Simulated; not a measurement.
# Rb2Br6W, a composed functional: a self-consistent calculation at fixed positions

Program: an electronic-structure code (development build), plane waves with its own PAW datasets. The cell is a slab in vacuum. It was generated, and needn't be a real material.

## Input

Lengths are in Å, energies in eV and positions fractional. Keys for the starting density, mixing and convergence are left out.

```yaml
crystal:
  lattice:
    - [7.455589, 0.0, 0.0]
    - [0.032449, 7.479054, 0.0]
    - [0.0, 0.0, 19.77598066]
  atoms:
    - { symbol: Rb, position: [0.592514, 0.847395, 0.57018566] }
    - { symbol: Rb, position: [0.133845, 0.401136, 0.56357643] }
    - { symbol: Br, position: [0.36742, 0.087377, 0.44411117] }
    - { symbol: Br, position: [0.153308, 0.860332, 0.55517983] }
    - { symbol: Br, position: [0.889565, 0.638035, 0.43823591] }
    - { symbol: Br, position: [0.607172, 0.388675, 0.57007425] }
    - { symbol: Br, position: [0.385031, 0.62981, 0.43979099] }
    - { symbol: Br, position: [0.899925, 0.137427, 0.42981434] }
    - { symbol: W, position: [0.107869, 0.87659, 0.44116713] }
kpoints:
  mp_grid: { grid: [3, 3, 1], shift: [0.0, 0.5, 0.0] }
magnetization:
  spin_polarized: false
scf:
  occupations: { method: fermi_dirac, width: 0.0589 }
  lower_state_search: "off"
hamiltonian:
  pseudopotentials: { kind: paw }
  xc: { exchange: rpw86, correlation: lyp }
efield:
  axis: 3
  dipole_correction: true
basis:
  ecutwfc: 420
```

## Result

- Free energy: -33965.6154 eV per cell, -3773.9573 eV per atom (its zero depends on the PAW datasets)
- Energy extrapolated to zero smearing: -33965.5288 eV per cell
- Valence electrons: 74
- k-points at the start of the run: 5
- Spin: not polarised

Electrons near each atom are the smooth valence density's integral over a sphere (radii in Å: Rb 1.40, Br 1.40, W 1.40). The spheres may overlap, only waves up to 11 Å⁻¹ are summed, and the values aren't ionic charges.

| Atom | Electrons |
|---|---|
| Rb 1 | 7.42 |
| Rb 2 | 7.41 |
| Br 3 | 6.10 |
| Br 4 | 6.30 |
| Br 5 | 6.11 |
| Br 6 | 6.00 |
| Br 7 | 6.03 |
| Br 8 | 6.05 |
| W 9 | 12.38 |

Long-wave Fourier components of the smooth valence density, as its integral over the cell times exp(-iG·r), in electrons:

| h k l | d, Å | Re | Im |
|---|---|---|---|
| 0 0 1 | 19.776 | -66.9 | -3.09 |
| 0 0 2 | 9.888 | 48.0 | 5.64 |
| 0 1 0 | 7.479 | 6.92 | 12.2 |
| 1 0 0 | 7.455 | 7.51 | -11.3 |
| 0 1 1 | 6.995 | -3.85 | -16.1 |
| 0 1 -1 | 6.995 | -9.09 | -6.51 |
| 1 0 1 | 6.976 | -9.45 | 5.02 |
| 1 0 -1 | 6.976 | -4.64 | 16.4 |
| 0 0 3 | 6.592 | -23.4 | -7.22 |
| 0 1 2 | 5.965 | 0.53 | 17.2 |
| 0 1 -2 | 5.965 | 9.89 | 0.50 |
| 1 0 2 | 5.953 | 9.93 | 0.66 |
| 1 0 -2 | 5.953 | 1.53 | -18.8 |
| 1 1 0 | 5.292 | 9.18 | -2.51 |

This state isn't known to be the ground state.
